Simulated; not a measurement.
# Tb3Cd, a composed functional: a self-consistent calculation at fixed positions

Program: an electronic-structure code (development build), plane waves with its own PAW datasets. The cell is a known structure type with other elements put in, at an estimated volume. It was generated, and needn't be a real material.

## Input

Lengths are in Å, energies in eV and positions fractional. Keys for the starting density, mixing and convergence are left out.

```yaml
crystal:
  lattice:
    - [4.86521, 0.0, 0.0]
    - [0.0, 4.86521, 0.0]
    - [0.0, 0.0, 4.86521]
  atoms:
    - { symbol: Tb, position: [0.0, 0.5, 0.5] }
    - { symbol: Tb, position: [0.5, 0.0, 0.5] }
    - { symbol: Tb, position: [0.5, 0.5, 0.0] }
    - { symbol: Cd, position: [0.0, 0.0, 0.0] }
kpoints:
  mp_grid: { grid: [4, 4, 4], shift: [0.5, 0.5, 0.5] }
magnetization:
  spin_polarized: false
scf:
  occupations: { method: fermi_dirac }
  lower_state_search: "off"
hamiltonian:
  pseudopotentials: { kind: paw }
  xc:
    exchange: { pbe: { weight: 1.0, kappa: 0.595, mu: 0.2172 } }
    correlation: pbesol
basis:
  ecutwfc: 420
```

## Result

- Free energy: -38081.5100 eV per cell, -9520.3775 eV per atom (its zero depends on the PAW datasets)
- Energy extrapolated to zero smearing: -38080.3245 eV per cell
- Valence electrons: 77
- k-points at the start of the run: 4
- Spin: not polarised

Electrons near each atom are the smooth valence density's integral over a sphere (radii in Å: Tb 1.40, Cd 1.40). The spheres may overlap, only waves up to 11 Å⁻¹ are summed, and the values aren't ionic charges.

| Atom | Electrons |
|---|---|
| Tb 1 | 16.92 |
| Tb 2 | 16.92 |
| Tb 3 | 16.92 |
| Cd 4 | 18.80 |

Long-wave Fourier components of the smooth valence density, as its integral over the cell times exp(-iG·r), in electrons:

| h k l | d, Å | Re | Im |
|---|---|---|---|
| 0 0 1 | 4.865 | 1.70 | 0.00 |
| 0 1 0 | 4.865 | 1.70 | 0.00 |
| 1 0 0 | 4.865 | 1.70 | 0.00 |
| 0 1 1 | 3.440 | 1.92 | 0.00 |
| 0 1 -1 | 3.440 | 1.92 | 0.00 |
| 1 0 1 | 3.440 | 1.92 | 0.00 |
| 1 0 -1 | 3.440 | 1.92 | 0.00 |
| 1 1 0 | 3.440 | 1.92 | 0.00 |
| 1 -1 0 | 3.440 | 1.92 | 0.00 |
| 1 1 1 | 2.809 | 45.9 | 0.00 |
| 1 1 -1 | 2.809 | 45.9 | 0.00 |
| 1 -1 1 | 2.809 | 45.9 | 0.00 |
| 1 -1 -1 | 2.809 | 45.9 | 0.00 |
| 0 0 2 | 2.433 | 40.6 | 0.00 |

This state isn't known to be the ground state.
